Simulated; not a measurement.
# FeO2H2, B3LYP5: a self-consistent calculation at fixed positions

Program: an electronic-structure code (development build), plane waves with its own PAW datasets. The cell is a known structure type with other elements put in, at an estimated volume. It was generated, and needn't be a real material.

## Input

Lengths are in Å, energies in eV and positions fractional. Keys for the starting density, mixing and convergence are left out.

```yaml
crystal:
  lattice:
    - [1.589196, 2.752566, 0.0]
    - [-1.589196, 2.752566, 0.0]
    - [0.0, 0.0, 4.381292]
  atoms:
    - { symbol: Fe, position: [0.0, 0.0, 0.0], spin: 4.0 }
    - { symbol: O, position: [0.3333, 0.3334, 0.226] }
    - { symbol: O, position: [0.6667, 0.6666, 0.774] }
    - { symbol: H, position: [0.3333, 0.3334, 0.446] }
    - { symbol: H, position: [0.6667, 0.6666, 0.554] }
kpoints:
  mp_grid: { grid: [4, 4, 3], shift: [0, 0, 0] }
magnetization:
  spin_polarized: true
scf:
  occupations: { method: fermi_dirac, width: 0.0125 }
hamiltonian:
  pseudopotentials: { kind: paw }
  xc: b3lyp5
basis:
  ecutwfc: 420
```

## Result

The hybrid ran on the mesh above. Its free energy and density were then corrected to a 6×6×4 mesh, by adding the change that a BLYP run showed between the two meshes.

- Free energy: -5653.3315 eV per cell, -1130.6663 eV per atom (its zero depends on the PAW datasets)
- Valence electrons: 30
- k-points at the start of the run: 17
- Spin: collinear
- Total spin moment of the cell: about 4.0 μB

Electrons near each atom are the smooth valence density's integral over a sphere (radii in Å: Fe 1.40, O 0.95, H 0.66). The spheres may overlap, only waves up to 11 Å⁻¹ are summed, and the values aren't ionic charges. The spin moments are the program's own, from other spheres that don't overlap.

| Atom | Electrons | Spin moment, μB |
|---|---|---|
| Fe 1 | 15.64 | 3.46 |
| O 2 | 5.94 | 0.06 |
| O 3 | 5.94 | 0.06 |
| H 4 | 1.07 | 0.00 |
| H 5 | 1.07 | 0.00 |

Long-wave Fourier components of the smooth valence density, as its integral over the cell times exp(-iG·r), in electrons:

| h k l | d, Å | Re | Im |
|---|---|---|---|
| 0 0 1 | 4.381 | 13.6 | 0.00 |
| 0 1 0 | 2.753 | 6.15 | 0.00 |
| 1 1 0 | 2.753 | 6.16 | 0.00 |
| 1 0 0 | 2.753 | 6.16 | 0.00 |
| 0 1 1 | 2.331 | 2.91 | 0.00 |
| 0 1 -1 | 2.331 | 16.1 | 0.00 |
| 1 1 1 | 2.331 | 16.1 | 0.00 |
| 1 1 -1 | 2.331 | 2.90 | 0.00 |
| 1 0 1 | 2.331 | 2.90 | 0.00 |
| 1 0 -1 | 2.331 | 16.1 | 0.00 |
| 0 0 2 | 2.191 | 2.91 | 0.00 |
| 0 1 2 | 1.714 | 8.30 | 0.00 |
| 0 1 -2 | 1.714 | 10.1 | 0.00 |
| 1 1 2 | 1.714 | 10.1 | 0.00 |

This state isn't known to be the ground state. A hybrid can settle in a wrong state on a partly filled d or f shell, so these values are doubtful.
